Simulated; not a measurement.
# Re2Ti2Si2, LDA +U: a self-consistent calculation at fixed positions

Program: an electronic-structure code (development build), plane waves with its own PAW datasets. The cell is a known structure type with other elements put in, at an estimated volume. It was generated, and needn't be a real material.

## Input

Lengths are in Å, energies in eV and positions fractional. Keys for the starting density, mixing and convergence are left out.

```yaml
crystal:
  lattice:
    - [3.12285286, 0.0, 0.0]
    - [0.0, 3.12285286, 0.0]
    - [0.0, 0.0, 7.87410271]
  atoms:
    - { symbol: Re, position: [0.75, 0.75, 0.73063], spin: 2.0 }
    - { symbol: Re, position: [0.25, 0.25, 0.26937], spin: 2.0 }
    - { symbol: Ti, position: [0.25, 0.25, 0.9146], spin: 1.0 }
    - { symbol: Ti, position: [0.75, 0.75, 0.0854], spin: 1.0 }
    - { symbol: Si, position: [0.75, 0.75, 0.4152] }
    - { symbol: Si, position: [0.25, 0.25, 0.5848] }
kpoints:
  mp_grid: { grid: [6, 6, 3], shift: [0.0, 0.0, 0.0] }
magnetization:
  spin_polarized: true
  magnetic_field: 5.64
scf:
  occupations: { method: gaussian, width: 0.0252 }
hamiltonian:
  pseudopotentials: { kind: paw }
  xc: lda
  hubbard:
    projectors: all-electron-ortho-atomic
    sites: [{ species: Ti, l: d, u: 6.72, j: 0.53 }]
basis:
  ecutwfc: 420
```

## Result

- Free energy: -27323.2855 eV per cell, -4553.8809 eV per atom (its zero depends on the PAW datasets)
- Energy extrapolated to zero smearing: -27323.2854 eV per cell
- Valence electrons: 62
- k-points at the start of the run: 56 (the crystal's symmetry wasn't imposed)
- Spin: collinear
- Total spin moment of the cell: about 2.0 μB

Electrons near each atom are the smooth valence density's integral over a sphere (radii in Å: Re 1.40, Ti 1.40, Si 1.40). The spheres may overlap, only waves up to 11 Å⁻¹ are summed, and the values aren't ionic charges. The spin moments are the program's own, from other spheres that don't overlap.

| Atom | Electrons | Spin moment, μB |
|---|---|---|
| Re 1 | 14.24 | -0.26 |
| Re 2 | 14.24 | -0.26 |
| Ti 3 | 11.59 | 1.06 |
| Ti 4 | 11.59 | 1.06 |
| Si 5 | 4.27 | -0.01 |
| Si 6 | 4.27 | -0.01 |

Long-wave Fourier components of the smooth valence density, as its integral over the cell times exp(-iG·r), in electrons:

| h k l | d, Å | Re | Im |
|---|---|---|---|
| 0 0 1 | 7.874 | 9.87 | 0.00 |
| 0 0 2 | 3.937 | -10.1 | 0.00 |
| 0 1 1 | 2.903 | -7.62 | 0.00 |
| 0 1 -1 | 2.903 | 7.62 | 0.00 |
| 1 0 1 | 2.903 | -7.62 | 0.00 |
| 1 0 -1 | 2.903 | 7.62 | 0.00 |
| 0 0 3 | 2.625 | 4.46 | 0.00 |
| 0 1 2 | 2.447 | 12.9 | 0.00 |
| 0 1 -2 | 2.447 | -12.9 | 0.00 |
| 1 0 2 | 2.447 | 12.9 | 0.00 |
| 1 0 -2 | 2.447 | -12.9 | 0.00 |
| 1 1 0 | 2.208 | -22.3 | 0.00 |
| 1 -1 0 | 2.208 | 22.3 | 0.00 |
| 1 1 1 | 2.126 | -7.42 | 0.00 |

This state isn't known to be the ground state.
